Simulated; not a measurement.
# Ca, PBE: a self-consistent calculation at fixed positions

Program: an electronic-structure code (development build), plane waves with its own PAW datasets. The system is an isolated atom, molecule or cluster in a periodic box.

## Input

Lengths are in Å, energies in eV and positions fractional. Keys for the starting density, mixing and convergence are left out.

```yaml
crystal:
  lattice:
    - [6.507558, 0.0, 0.0]
    - [0.0, 8.159731, 0.0]
    - [0.0, 0.0, 9.105386]
  atoms:
    - { symbol: Ca, position: [0.123747, 0.060907, 0.40674] }
kpoints:
  mp_grid: { grid: [1, 1, 1], shift: [0.0, 0.0, 0.0] }
magnetization:
  spin_polarized: false
scf:
  occupations: { method: fermi_dirac }
  lower_state_search: "off"
hamiltonian:
  pseudopotentials: { kind: paw }
  xc: pbe
basis:
  ecutwfc: 420
```

## Result

- Free energy: -1815.4067 eV per cell, -1815.4067 eV per atom (its zero depends on the PAW datasets)
- Energy extrapolated to zero smearing: -1815.4063 eV per cell
- Valence electrons: 10
- k-points at the start of the run: 1
- Spin: not polarised

Electrons near each atom are the smooth valence density's integral over a sphere (radii in Å: Ca 1.40). The spheres may overlap, only waves up to 11 Å⁻¹ are summed, and the values aren't ionic charges.

| Atom | Electrons |
|---|---|
| Ca 1 | 8.17 |

Long-wave Fourier components of the smooth valence density, as its integral over the cell times exp(-iG·r), in electrons:

| h k l | d, Å | Re | Im |
|---|---|---|---|
| 0 0 1 | 9.105 | -7.50 | -4.98 |
| 0 1 0 | 8.160 | 8.13 | -3.27 |
| 1 0 0 | 6.508 | 5.77 | -5.68 |
| 0 1 1 | 6.077 | -7.91 | -1.63 |
| 0 1 -1 | 6.077 | -4.58 | 6.66 |
| 1 0 1 | 5.294 | -7.42 | 1.44 |
| 1 0 -1 | 5.294 | -1.55 | 7.39 |
| 1 1 0 | 5.088 | 2.97 | -6.81 |
| 1 -1 0 | 5.088 | 6.86 | -2.86 |
| 0 0 2 | 4.553 | 2.80 | 6.64 |
| 1 1 1 | 4.441 | -5.88 | 3.81 |
| 1 1 -1 | 4.441 | 1.22 | 6.90 |
| 1 -1 1 | 4.441 | -6.88 | -1.33 |
| 1 -1 -1 | 4.441 | -3.90 | 5.82 |

This state isn't known to be the ground state.
